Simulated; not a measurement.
# O3Sn2K2, LDA: a self-consistent calculation at fixed positions

Program: an electronic-structure code (development build), plane waves with its own PAW datasets. The cell matches entry 1527186 of the Crystallography Open Database, at 1.020 times its volume per atom.

## Input

Lengths are in Å, energies in eV and positions fractional. Keys for the starting density, mixing and convergence are left out.

```yaml
crystal:
  lattice:
    - [3.020361, 1.743806, 4.807281]
    - [-3.020361, 1.743806, 4.807281]
    - [0.0, -3.487613, 4.807281]
  atoms:
    - { symbol: O, position: [0.0, 0.0, 0.5] }
    - { symbol: O, position: [0.5, 0.0, 0.0] }
    - { symbol: O, position: [0.0, 0.5, 0.0] }
    - { symbol: Sn, position: [0.24013, 0.24013, 0.24013] }
    - { symbol: Sn, position: [0.75987, 0.75987, 0.75987] }
    - { symbol: K, position: [0.0, 0.0, 0.0] }
    - { symbol: K, position: [0.5, 0.5, 0.5] }
kpoints:
  mp_grid: { grid: [4, 4, 4], shift: [0.5, 0.5, 0.5] }
magnetization:
  spin_polarized: false
scf:
  occupations: { method: gaussian, width: 0.2106 }
  lower_state_search: "off"
hamiltonian:
  pseudopotentials: { kind: paw }
  xc: lda
basis:
  ecutwfc: 420
```

## Result

- Free energy: -16420.0692 eV per cell, -2345.7242 eV per atom (its zero depends on the PAW datasets)
- Energy extrapolated to zero smearing: -16420.0692 eV per cell
- Valence electrons: 64
- k-points at the start of the run: 10
- Spin: not polarised

Electrons near each atom are the smooth valence density's integral over a sphere (radii in Å: O 0.95, Sn 1.40, K 1.40). The spheres may overlap, only waves up to 11 Å⁻¹ are summed, and the values aren't ionic charges.

| Atom | Electrons |
|---|---|
| O 1 | 5.65 |
| O 2 | 5.65 |
| O 3 | 5.65 |
| Sn 4 | 12.52 |
| Sn 5 | 12.52 |
| K 6 | 7.83 |
| K 7 | 7.83 |

Long-wave Fourier components of the smooth valence density, as its integral over the cell times exp(-iG·r), in electrons:

| h k l | d, Å | Re | Im |
|---|---|---|---|
| 0 1 0 | 4.918 | 6.83 | 0.00 |
| 1 0 0 | 4.918 | 6.83 | 0.00 |
| 0 0 1 | 4.918 | 6.83 | 0.00 |
| 1 1 1 | 4.807 | -20.4 | 0.00 |
| 0 1 1 | 4.234 | -12.8 | 0.00 |
| 1 1 0 | 4.234 | -12.8 | 0.00 |
| 1 0 1 | 4.234 | -12.8 | 0.00 |
| 0 1 -1 | 3.020 | 22.0 | 0.00 |
| 1 0 -1 | 3.020 | 22.0 | 0.00 |
| 1 -1 0 | 3.020 | 22.0 | 0.00 |
| 1 2 1 | 2.969 | 21.0 | 0.00 |
| 1 1 2 | 2.969 | 21.0 | 0.00 |
| 2 1 1 | 2.969 | 21.0 | 0.00 |
| 1 -1 1 | 2.574 | -11.3 | 0.00 |

This state isn't known to be the ground state.
